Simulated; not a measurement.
# TlNa, PBE: a self-consistent calculation at fixed positions

Program: an electronic-structure code (development build), plane waves with its own PAW datasets. The cell is a known structure type with other elements put in, then strained and with its atoms displaced. It was generated, and needn't be a real material.

## Input

Lengths are in Å, energies in eV and positions fractional. Keys for the starting density, mixing and convergence are left out.

```yaml
crystal:
  lattice:
    - [-2.872424, 2.885767, -0.086169]
    - [2.965985, -0.007145, 3.291761]
    - [2.926243, 2.936501, 0.027402]
  atoms:
    - { symbol: Tl, position: [0.987462, 0.979887, 0.999005] }
    - { symbol: Na, position: [0.518332, 0.98956, 0.491179] }
kpoints:
  mp_grid: { grid: [5, 6, 5], shift: [0.5, 0.0, 0.5] }
magnetization:
  spin_polarized: false
scf:
  occupations: { method: fermi_dirac }
  lower_state_search: "off"
hamiltonian:
  pseudopotentials: { kind: paw }
  xc: pbe
basis:
  ecutwfc: 420
```

## Result

- Free energy: -12930.2462 eV per cell, -6465.1231 eV per atom (its zero depends on the PAW datasets)
- Energy extrapolated to zero smearing: -12930.2332 eV per cell
- Valence electrons: 22
- k-points at the start of the run: 76
- Spin: not polarised

Electrons near each atom are the smooth valence density's integral over a sphere (radii in Å: Tl 1.40, Na 1.40). The spheres may overlap, only waves up to 11 Å⁻¹ are summed, and the values aren't ionic charges.

| Atom | Electrons |
|---|---|
| Tl 1 | 11.29 |
| Na 2 | 8.41 |

Long-wave Fourier components of the smooth valence density, as its integral over the cell times exp(-iG·r), in electrons:

| h k l | d, Å | Re | Im |
|---|---|---|---|
| 0 1 1 | 3.512 | 0.96 | 0.21 |
| 1 -1 0 | 3.512 | 1.09 | 0.89 |
| 0 0 1 | 3.467 | 0.93 | -0.34 |
| 1 0 0 | 3.379 | 0.83 | 1.41 |
| 0 1 0 | 3.232 | 14.2 | 1.38 |
| 1 0 1 | 2.910 | 13.1 | 0.18 |
| 1 -1 -1 | 2.897 | 12.9 | -1.87 |
| 1 -2 -1 | 2.202 | 9.88 | -2.50 |
| 1 -1 1 | 2.186 | 10.1 | -0.89 |
| 1 1 1 | 2.141 | 9.81 | 0.94 |
| 1 0 -1 | 2.115 | 9.68 | -0.63 |
| 0 1 2 | 2.073 | 9.40 | 1.52 |
| 2 -1 0 | 2.034 | 9.08 | -1.44 |
| 1 -2 0 | 1.939 | -1.52 | 0.66 |

This state isn't known to be the ground state.
